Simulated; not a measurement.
# O4Ba2Zr, PBEsol: a self-consistent calculation at fixed positions

Program: an electronic-structure code (development build), plane waves with its own PAW datasets. The cell matches entry 1534861 of the Crystallography Open Database, at 1.019 times its volume per atom.

## Input

Lengths are in Å, energies in eV and positions fractional. Keys for the starting density, mixing and convergence are left out.

```yaml
crystal:
  lattice:
    - [0.0, 4.230855, 0.0]
    - [4.230855, 0.0, 0.0]
    - [2.115427, 2.115427, -6.836083]
  atoms:
    - { symbol: O, position: [0.172, 0.172, 0.656] }
    - { symbol: O, position: [0.828, 0.828, 0.344] }
    - { symbol: Ba, position: [0.3524, 0.3524, 0.2952] }
    - { symbol: Ba, position: [0.6476, 0.6476, 0.7048] }
    - { symbol: Zr, position: [0.0, 0.0, 0.0] }
    - { symbol: O, position: [0.5, 0.0, 0.0] }
    - { symbol: O, position: [0.0, 0.5, 0.0] }
kpoints:
  mp_grid: { grid: [5, 5, 3], shift: [0.5, 0.5, 0.0] }
magnetization:
  spin_polarized: false
scf:
  occupations: { method: gaussian, width: 0.177 }
  lower_state_search: "off"
hamiltonian:
  pseudopotentials: { kind: paw }
  xc: pbesol
basis:
  ecutwfc: 420
```

## Result

- Free energy: -18108.5807 eV per cell, -2586.9401 eV per atom (its zero depends on the PAW datasets)
- Energy extrapolated to zero smearing: -18108.5807 eV per cell
- Valence electrons: 56
- k-points at the start of the run: 24
- Spin: not polarised

Electrons near each atom are the smooth valence density's integral over a sphere (radii in Å: O 0.95, Ba 1.40, Zr 1.40). The spheres may overlap, only waves up to 11 Å⁻¹ are summed, and the values aren't ionic charges.

| Atom | Electrons |
|---|---|
| O 1 | 5.55 |
| O 2 | 5.55 |
| Ba 3 | 7.40 |
| Ba 4 | 7.40 |
| Zr 5 | 10.17 |
| O 6 | 5.68 |
| O 7 | 5.68 |

Long-wave Fourier components of the smooth valence density, as its integral over the cell times exp(-iG·r), in electrons:

| h k l | d, Å | Re | Im |
|---|---|---|---|
| 0 0 1 | 6.836 | 10.7 | 0.00 |
| 0 1 0 | 4.042 | 6.25 | 0.00 |
| 0 1 1 | 4.042 | 6.25 | 0.00 |
| 1 0 0 | 4.042 | 6.25 | 0.00 |
| 1 0 1 | 4.042 | 6.25 | 0.00 |
| 0 0 2 | 3.418 | 5.42 | 0.00 |
| 0 1 2 | 3.101 | 3.61 | 0.00 |
| 0 1 -1 | 3.101 | 3.61 | 0.00 |
| 1 0 2 | 3.101 | 3.61 | 0.00 |
| 1 0 -1 | 3.101 | 3.61 | 0.00 |
| 1 1 1 | 2.992 | 12.8 | 0.00 |
| 1 -1 0 | 2.992 | 12.8 | 0.00 |
| 1 1 0 | 2.741 | -9.62 | 0.00 |
| 1 1 2 | 2.741 | -9.62 | 0.00 |

This state isn't known to be the ground state.
